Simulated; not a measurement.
# In2Co3S2, PBEsol: a self-consistent calculation at fixed positions

Program: an electronic-structure code (development build), plane waves with its own PAW datasets. The cell is strained, with displaced atoms. It was generated, and needn't be a real material.

## Input

Lengths are in Å, energies in eV and positions fractional. Keys for the starting density, mixing and convergence are left out.

```yaml
crystal:
  lattice:
    - [0.014376, -3.11896, 4.450113]
    - [2.621677, -1.653092, -4.438309]
    - [2.986781, 1.642757, 4.449212]
  atoms:
    - { symbol: In, position: [0.981809, 0.961958, 0.982235] }
    - { symbol: Co, position: [0.110449, 0.545895, 0.465686] }
    - { symbol: Co, position: [0.484229, 0.967515, 0.450047] }
    - { symbol: Co, position: [0.991541, 0.037765, 0.482951] }
    - { symbol: S, position: [0.69416, 0.329647, 0.858693] }
    - { symbol: S, position: [0.281916, 0.818052, 0.206085] }
    - { symbol: In, position: [0.546143, 0.486886, 0.457774] }
kpoints:
  mp_grid: { grid: [4, 4, 4], shift: [0.0, 0.0, 0.5] }
magnetization:
  spin_polarized: false
scf:
  occupations: { method: fermi_dirac }
  lower_state_search: "off"
hamiltonian:
  pseudopotentials: { kind: paw }
  xc: pbesol
basis:
  ecutwfc: 420
```

## Result

- Free energy: -28099.3182 eV per cell, -4014.1883 eV per atom (its zero depends on the PAW datasets)
- Energy extrapolated to zero smearing: -28099.2036 eV per cell
- Valence electrons: 89
- k-points at the start of the run: 32
- Spin: not polarised

Electrons near each atom are the smooth valence density's integral over a sphere (radii in Å: In 1.40, Co 1.39, S 1.32). The spheres may overlap, only waves up to 11 Å⁻¹ are summed, and the values aren't ionic charges.

| Atom | Electrons |
|---|---|
| In 1 | 11.42 |
| Co 2 | 17.02 |
| Co 3 | 17.59 |
| Co 4 | 17.09 |
| S 5 | 5.27 |
| S 6 | 6.37 |
| In 7 | 11.50 |

Long-wave Fourier components of the smooth valence density, as its integral over the cell times exp(-iG·r), in electrons:

| h k l | d, Å | Re | Im |
|---|---|---|---|
| 0 0 1 | 4.650 | -39.3 | -11.7 |
| 1 0 0 | 4.472 | 9.42 | -6.32 |
| 0 1 0 | 4.457 | 14.0 | 5.36 |
| 1 -1 1 | 4.446 | 14.0 | -4.98 |
| 1 0 1 | 3.912 | -2.54 | 12.7 |
| 0 1 -1 | 3.900 | -3.29 | 0.66 |
| 1 -1 0 | 3.890 | -1.80 | 3.09 |
| 1 0 -1 | 2.804 | 8.54 | 4.97 |
| 0 1 1 | 2.801 | 5.85 | -3.14 |
| 1 -1 2 | 2.799 | 5.55 | 1.68 |
| 1 1 0 | 2.726 | 10.8 | 3.55 |
| 2 -1 1 | 2.717 | 2.41 | -18.4 |
| 1 -2 1 | 2.707 | 6.68 | -8.15 |
| 1 0 2 | 2.403 | 10.9 | -6.19 |

This state isn't known to be the ground state.
